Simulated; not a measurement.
# Sn2As4Zn2, a composed functional: a self-consistent calculation at fixed positions

Program: an electronic-structure code (development build), plane waves with its own PAW datasets. The cell matches entry 2310651 of the Crystallography Open Database, at 0.994 times its volume per atom.

## Input

Lengths are in Å, energies in eV and positions fractional. Keys for the starting density, mixing and convergence are left out.

```yaml
crystal:
  lattice:
    - [0.0, 5.839362, 0.0]
    - [5.839362, 0.0, 0.0]
    - [2.919681, 2.919681, -5.839362]
  atoms:
    - { symbol: Sn, position: [0.5, 0.5, 0.0] }
    - { symbol: Sn, position: [0.25, 0.75, 0.5] }
    - { symbol: As, position: [0.375, 0.362, 0.75] }
    - { symbol: As, position: [0.638, 0.125, 0.25] }
    - { symbol: As, position: [0.875, 0.888, 0.75] }
    - { symbol: As, position: [0.112, 0.625, 0.25] }
    - { symbol: Zn, position: [0.0, 0.0, 0.0] }
    - { symbol: Zn, position: [0.75, 0.25, 0.5] }
kpoints:
  mp_grid: { grid: [4, 4, 3], shift: [0.5, 0.5, 0.5] }
magnetization:
  spin_polarized: false
scf:
  occupations: { method: fermi_dirac }
  lower_state_search: "off"
hamiltonian:
  pseudopotentials: { kind: paw }
  xc: { exchange: r2scan, correlation: pbesol }
basis:
  ecutwfc: 500
```

## Result

- Free energy: -38240.0996 eV per cell, -4780.0125 eV per atom (its zero depends on the PAW datasets)
- Energy extrapolated to zero smearing: -38240.0996 eV per cell
- Valence electrons: 112
- k-points at the start of the run: 16
- Spin: not polarised

Electrons near each atom are the smooth valence density's integral over a sphere (radii in Å: Sn 1.40, As 1.40, Zn 1.40). The spheres may overlap, only waves up to 11 Å⁻¹ are summed, and the values aren't ionic charges.

| Atom | Electrons |
|---|---|
| Sn 1 | 12.35 |
| Sn 2 | 12.35 |
| As 3 | 14.28 |
| As 4 | 14.28 |
| As 5 | 14.28 |
| As 6 | 14.28 |
| Zn 7 | 11.36 |
| Zn 8 | 11.36 |

Long-wave Fourier components of the smooth valence density, as its integral over the cell times exp(-iG·r), in electrons:

| h k l | d, Å | Re | Im |
|---|---|---|---|
| 0 1 0 | 5.223 | 0.69 | -0.69 |
| 0 1 1 | 5.223 | 0.69 | 0.69 |
| 1 0 0 | 5.223 | 0.69 | 0.69 |
| 1 0 1 | 5.223 | 0.69 | -0.69 |
| 1 1 0 | 3.371 | 35.7 | 43.3 |
| 1 1 2 | 3.371 | 35.7 | -43.3 |
| 1 -1 1 | 3.371 | 35.7 | 43.3 |
| 1 -1 -1 | 3.371 | 35.7 | -43.3 |
| 0 1 2 | 3.239 | -1.02 | 1.02 |
| 0 1 -1 | 3.239 | -1.02 | -1.02 |
| 1 0 2 | 3.239 | -1.02 | -1.02 |
| 1 0 -1 | 3.239 | -1.02 | 1.02 |
| 0 0 2 | 2.920 | -7.09 | 0.00 |
| 0 2 1 | 2.920 | -6.84 | 0.00 |

This state isn't known to be the ground state.
